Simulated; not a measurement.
# Ho2B4C4, PBE +U: a self-consistent calculation at fixed positions

Program: an electronic-structure code (development build), plane waves with its own PAW datasets. The cell is strained, with displaced atoms. It was generated, and needn't be a real material.

## Input

Lengths are in Å, energies in eV and positions fractional. Keys for the starting density, mixing and convergence are left out.

```yaml
crystal:
  lattice:
    - [5.297413, -0.069155, -0.011623]
    - [-0.069155, 5.329773, 0.013129]
    - [-0.007694, 0.008692, 3.581223]
  atoms:
    - { symbol: Ho, position: [0.993407, 0.002349, 0.990668], spin: 4.0 }
    - { symbol: Ho, position: [0.497435, 0.502196, 0.997427], spin: -4.0 }
    - { symbol: B, position: [0.356914, 0.874157, 0.502449], spin: 0.0 }
    - { symbol: B, position: [0.141328, 0.36314, 0.500618], spin: 0.0 }
    - { symbol: B, position: [0.634644, 0.143795, 0.499249], spin: 0.0 }
    - { symbol: B, position: [0.860445, 0.637033, 0.489763], spin: 0.0 }
    - { symbol: C, position: [0.164395, 0.657552, 0.49001], spin: 0.0 }
    - { symbol: C, position: [0.343417, 0.167396, 0.489617], spin: 0.0 }
    - { symbol: C, position: [0.841401, 0.330547, 0.486636], spin: 0.0 }
    - { symbol: C, position: [0.665484, 0.838063, 0.500144], spin: 0.0 }
kpoints:
  mp_grid: { grid: [4, 4, 5], shift: [0.0, 0.5, 0.0] }
magnetization:
  spin_polarized: true
scf:
  occupations: { method: fermi_dirac }
hamiltonian:
  pseudopotentials: { kind: paw }
  xc: pbe
  hubbard:
    projectors: all-electron-ortho-atomic
    sites: [{ species: Ho, l: f, u_eff: 5.79 }]
basis:
  ecutwfc: 420
```

## Result

- Free energy: -24268.7902 eV per cell, -2426.8790 eV per atom (its zero depends on the PAW datasets)
- Energy extrapolated to zero smearing: -24268.7659 eV per cell
- Valence electrons: 70
- k-points at the start of the run: 40
- Spin: collinear
- Total spin moment of the cell: about 0.0 μB

Electrons near each atom are the smooth valence density's integral over a sphere (radii in Å: Ho 1.40, B 1.15, C 1.06). The spheres may overlap, only waves up to 11 Å⁻¹ are summed, and the values aren't ionic charges. The spin moments are the program's own, from other spheres that don't overlap.

| Atom | Electrons | Spin moment, μB |
|---|---|---|
| Ho 1 | 18.89 | 3.99 |
| Ho 2 | 18.89 | -3.99 |
| B 3 | 3.82 | 0.00 |
| B 4 | 3.92 | 0.00 |
| B 5 | 3.99 | 0.00 |
| B 6 | 3.80 | 0.00 |
| C 7 | 4.34 | 0.00 |
| C 8 | 4.42 | 0.00 |
| C 9 | 4.37 | 0.00 |
| C 10 | 4.28 | 0.00 |

Long-wave Fourier components of the smooth valence density, as its integral over the cell times exp(-iG·r), in electrons:

| h k l | d, Å | Re | Im |
|---|---|---|---|
| 0 1 0 | 5.328 | -0.01 | -0.38 |
| 1 0 0 | 5.296 | -0.05 | 0.40 |
| 1 -1 0 | 3.806 | 24.7 | 1.34 |
| 1 1 0 | 3.708 | 24.3 | 0.78 |
| 0 0 1 | 3.581 | 11.8 | 0.44 |
| 0 1 1 | 2.979 | -0.16 | 0.98 |
| 1 0 -1 | 2.973 | 0.04 | -0.04 |
| 0 1 -1 | 2.966 | 0.10 | -0.50 |
| 1 0 1 | 2.961 | -0.02 | 0.76 |
| 0 2 0 | 2.664 | 19.6 | -0.76 |
| 2 0 0 | 2.648 | 19.6 | 1.57 |
| 1 -1 -1 | 2.617 | 28.4 | -0.11 |
| 1 -1 1 | 2.600 | 27.7 | 2.13 |
| 1 1 1 | 2.576 | 27.8 | 1.06 |

This state isn't known to be the ground state. An open f shell has many self-consistent states, and a run often ends in a higher one.
